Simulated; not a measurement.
# Li2Cu2N6, PBE +U: a self-consistent calculation at fixed positions

Program: an electronic-structure code (development build), plane waves with its own PAW datasets. The cell is a known structure type with other elements put in, at an estimated volume. It was generated, and needn't be a real material.

## Input

Lengths are in Å, energies in eV and positions fractional. Keys for the starting density, mixing and convergence are left out.

```yaml
crystal:
  lattice:
    - [5.25593651, 0.0, 0.0]
    - [-2.62796826, 4.55178068, 0.0]
    - [-2.62796826, 1.51726056, 4.59088476]
  symmetry: { detect: false, time_reversal: true }
  atoms:
    - { symbol: Li, position: [0.25, 0.75, 0.75] }
    - { symbol: Li, position: [0.75, 0.25, 0.25] }
    - { symbol: Cu, position: [0.0, 0.0, 0.0], spin: 1.0 }
    - { symbol: Cu, position: [0.5, 0.5, 0.5], spin: 1.0 }
    - { symbol: "N", position: [0.1424, 0.25, 0.2499] }
    - { symbol: "N", position: [0.75, 0.6425, 0.2499] }
    - { symbol: "N", position: [0.3575, 0.8576, 0.2499] }
    - { symbol: "N", position: [0.8576, 0.75, 0.7501] }
    - { symbol: "N", position: [0.25, 0.3575, 0.7501] }
    - { symbol: "N", position: [0.6425, 0.1424, 0.7501] }
kpoints:
  mp_grid: { grid: [4, 4, 4], shift: [0.0, 0.0, 0.5] }
magnetization:
  spin_polarized: true
scf:
  occupations: { method: fermi_dirac, width: 0.0263 }
  lower_state_search: standard
hamiltonian:
  pseudopotentials: { kind: paw }
  xc: pbe
  hubbard:
    projectors: all-electron-ortho-atomic
    sites:
      - { species: Cu, l: d, u_eff: 5.73 }
      - { species: "N", l: p, u_eff: 0.0 }
    v: [{ species: [Cu, "N"], l: [d, p], v: 1.11, r_cut: 2.381 }]
basis:
  ecutwfc: 420
```

## Result

- Free energy: -15944.2570 eV per cell, -1594.4257 eV per atom (its zero depends on the PAW datasets)
- Energy extrapolated to zero smearing: -15944.2532 eV per cell
- Valence electrons: 74
- k-points at the start of the run: 32
- Spin: collinear
- Total spin moment of the cell: about 0.0 μB

Electrons near each atom are the smooth valence density's integral over a sphere (radii in Å: Li 1.40, Cu 1.40, N 1.02). The spheres may overlap, only waves up to 11 Å⁻¹ are summed, and the values aren't ionic charges. The spin moments are the program's own, from other spheres that don't overlap.

| Atom | Electrons | Spin moment, μB |
|---|---|---|
| Li 1 | 3.03 | 0.00 |
| Li 2 | 3.03 | 0.00 |
| Cu 3 | 19.53 | 0.00 |
| Cu 4 | 19.53 | 0.00 |
| N 5 | 4.44 | 0.82 |
| N 6 | 4.44 | 0.82 |
| N 7 | 4.43 | -0.94 |
| N 8 | 4.44 | -0.82 |
| N 9 | 4.44 | -0.82 |
| N 10 | 4.43 | 0.94 |

Long-wave Fourier components of the smooth valence density, as its integral over the cell times exp(-iG·r), in electrons:

| h k l | d, Å | Re | Im |
|---|---|---|---|
| 1 0 0 | 4.322 | 0.02 | 0.00 |
| 0 1 1 | 3.797 | 31.6 | 0.00 |
| 1 -1 0 | 3.797 | 31.7 | 0.00 |
| 1 0 -1 | 3.797 | 31.6 | 0.00 |
| 0 1 -1 | 2.746 | 28.0 | 0.00 |
| 1 -1 -2 | 2.746 | 27.9 | 0.00 |
| 1 0 1 | 2.746 | 28.0 | 0.00 |
| 1 -2 -1 | 2.628 | 22.6 | 0.00 |
| 1 1 0 | 2.628 | 22.7 | 0.00 |
| 2 -1 -1 | 2.628 | 22.6 | 0.00 |
| 0 1 2 | 2.357 | 0.03 | 0.00 |
| 1 0 -2 | 2.357 | -0.03 | 0.00 |
| 0 0 2 | 2.295 | 6.84 | 0.00 |
| 1 -2 -2 | 2.281 | 10.9 | 0.00 |

This state isn't known to be the ground state.
